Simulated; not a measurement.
# N2S2Sm2, PBE: a self-consistent calculation at fixed positions

Program: an electronic-structure code (development build), plane waves with its own PAW datasets. The cell is a known structure type with other elements put in, then strained and with its atoms displaced. It was generated, and needn't be a real material.

## Input

Lengths are in Å, energies in eV and positions fractional. Keys for the starting density, mixing and convergence are left out.

```yaml
crystal:
  lattice:
    - [3.777463, -0.07713, 0.077897]
    - [-0.07713, 4.03303, 0.078158]
    - [0.138311, 0.138774, 6.707108]
  atoms:
    - { symbol: "N", position: [0.760559, 0.27136, 0.018302] }
    - { symbol: "N", position: [0.269263, 0.800647, 0.968714] }
    - { symbol: S, position: [0.268108, 0.167997, 0.654161] }
    - { symbol: S, position: [0.766426, 0.772415, 0.326057] }
    - { symbol: Sm, position: [0.193267, 0.301371, 0.236176], spin: 5.0 }
    - { symbol: Sm, position: [0.731893, 0.683047, 0.736694], spin: -5.0 }
kpoints:
  mp_grid: { grid: [5, 5, 3], shift: [0.0, 0.5, 0.0] }
magnetization:
  spin_polarized: true
scf:
  occupations: { method: fermi_dirac }
hamiltonian:
  pseudopotentials: { kind: paw }
  xc: pbe
basis:
  ecutwfc: 420
```

## Result

- Free energy: -19063.0458 eV per cell, -3177.1743 eV per atom (its zero depends on the PAW datasets)
- Energy extrapolated to zero smearing: -19062.8480 eV per cell
- Valence electrons: 54
- k-points at the start of the run: 38
- Spin: collinear
- Total spin moment of the cell: about 0.1 μB

Electrons near each atom are the smooth valence density's integral over a sphere (radii in Å: N 1.02, S 1.32, Sm 1.40). The spheres may overlap, only waves up to 11 Å⁻¹ are summed, and the values aren't ionic charges. The spin moments are the program's own, from other spheres that don't overlap.

| Atom | Electrons | Spin moment, μB |
|---|---|---|
| N 1 | 4.49 | -0.53 |
| N 2 | 4.43 | 0.65 |
| S 3 | 5.35 | 0.12 |
| S 4 | 5.39 | -0.12 |
| Sm 5 | 13.84 | 4.94 |
| Sm 6 | 13.79 | -5.03 |

Long-wave Fourier components of the smooth valence density, as its integral over the cell times exp(-iG·r), in electrons:

| h k l | d, Å | Re | Im |
|---|---|---|---|
| 0 0 1 | 6.699 | 3.99 | 0.03 |
| 0 1 0 | 4.028 | -4.81 | -0.10 |
| 1 0 0 | 3.773 | 2.24 | 0.67 |
| 0 1 1 | 3.517 | -14.7 | -1.40 |
| 0 1 -1 | 3.391 | 13.5 | -1.94 |
| 0 0 2 | 3.349 | -14.9 | -3.06 |
| 1 0 1 | 3.349 | -11.7 | -6.33 |
| 1 0 -1 | 3.229 | 11.9 | 3.85 |
| 1 -1 0 | 2.811 | 12.1 | 0.52 |
| 1 1 0 | 2.699 | -12.8 | -6.44 |
| 0 1 2 | 2.629 | 0.17 | 0.03 |
| 1 -1 1 | 2.595 | 0.35 | 1.14 |
| 1 -1 -1 | 2.590 | -15.5 | -0.15 |
| 1 0 2 | 2.559 | -3.41 | -0.79 |

This state isn't known to be the ground state. An open f shell has many self-consistent states, and a run often ends in a higher one.
